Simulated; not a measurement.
# Au2SrSi2, PBE: a self-consistent calculation at fixed positions

Program: an electronic-structure code (development build), plane waves with its own PAW datasets. The cell matches entry 7209413 of the Crystallography Open Database, at 1.022 times its volume per atom.

## Input

Lengths are in Å, energies in eV and positions fractional. Keys for the starting density, mixing and convergence are left out.

```yaml
crystal:
  lattice:
    - [0.0, 4.401879, 0.0]
    - [4.401879, 0.0, 0.0]
    - [2.20094, 2.20094, -5.106986]
  atoms:
    - { symbol: Au, position: [0.75, 0.25, 0.5] }
    - { symbol: Au, position: [0.25, 0.75, 0.5] }
    - { symbol: Sr, position: [0.0, 0.0, 0.0] }
    - { symbol: Si, position: [0.363, 0.363, 0.274] }
    - { symbol: Si, position: [0.637, 0.637, 0.726] }
kpoints:
  mp_grid: { grid: [5, 5, 4], shift: [0.5, 0.5, 0.5] }
magnetization:
  spin_polarized: false
scf:
  occupations: { method: fermi_dirac }
  lower_state_search: "off"
hamiltonian:
  pseudopotentials: { kind: paw }
  xc: pbe
basis:
  ecutwfc: 420
```

## Result

- Free energy: -31116.5289 eV per cell, -6223.3058 eV per atom (its zero depends on the PAW datasets)
- Energy extrapolated to zero smearing: -31116.4987 eV per cell
- Valence electrons: 56
- k-points at the start of the run: 30
- Spin: not polarised

Electrons near each atom are the smooth valence density's integral over a sphere (radii in Å: Au 1.40, Sr 1.40, Si 1.40). The spheres may overlap, only waves up to 11 Å⁻¹ are summed, and the values aren't ionic charges.

| Atom | Electrons |
|---|---|
| Au 1 | 18.11 |
| Au 2 | 18.11 |
| Sr 3 | 8.07 |
| Si 4 | 3.52 |
| Si 5 | 3.52 |

Long-wave Fourier components of the smooth valence density, as its integral over the cell times exp(-iG·r), in electrons:

| h k l | d, Å | Re | Im |
|---|---|---|---|
| 0 0 1 | 5.107 | -25.2 | 0.00 |
| 0 1 0 | 4.043 | 3.61 | 0.00 |
| 0 1 1 | 4.043 | 3.61 | 0.00 |
| 1 0 0 | 4.043 | 3.61 | 0.00 |
| 1 0 1 | 4.043 | 3.61 | 0.00 |
| 1 1 1 | 3.113 | -17.0 | 0.00 |
| 1 -1 0 | 3.113 | -17.0 | 0.00 |
| 0 1 2 | 2.693 | 5.20 | 0.00 |
| 0 1 -1 | 2.693 | 5.20 | 0.00 |
| 1 0 2 | 2.693 | 5.20 | 0.00 |
| 1 0 -1 | 2.693 | 5.20 | 0.00 |
| 1 1 0 | 2.658 | 24.5 | 0.00 |
| 1 1 2 | 2.658 | 24.5 | 0.00 |
| 1 -1 1 | 2.658 | 24.5 | 0.00 |

This state isn't known to be the ground state.
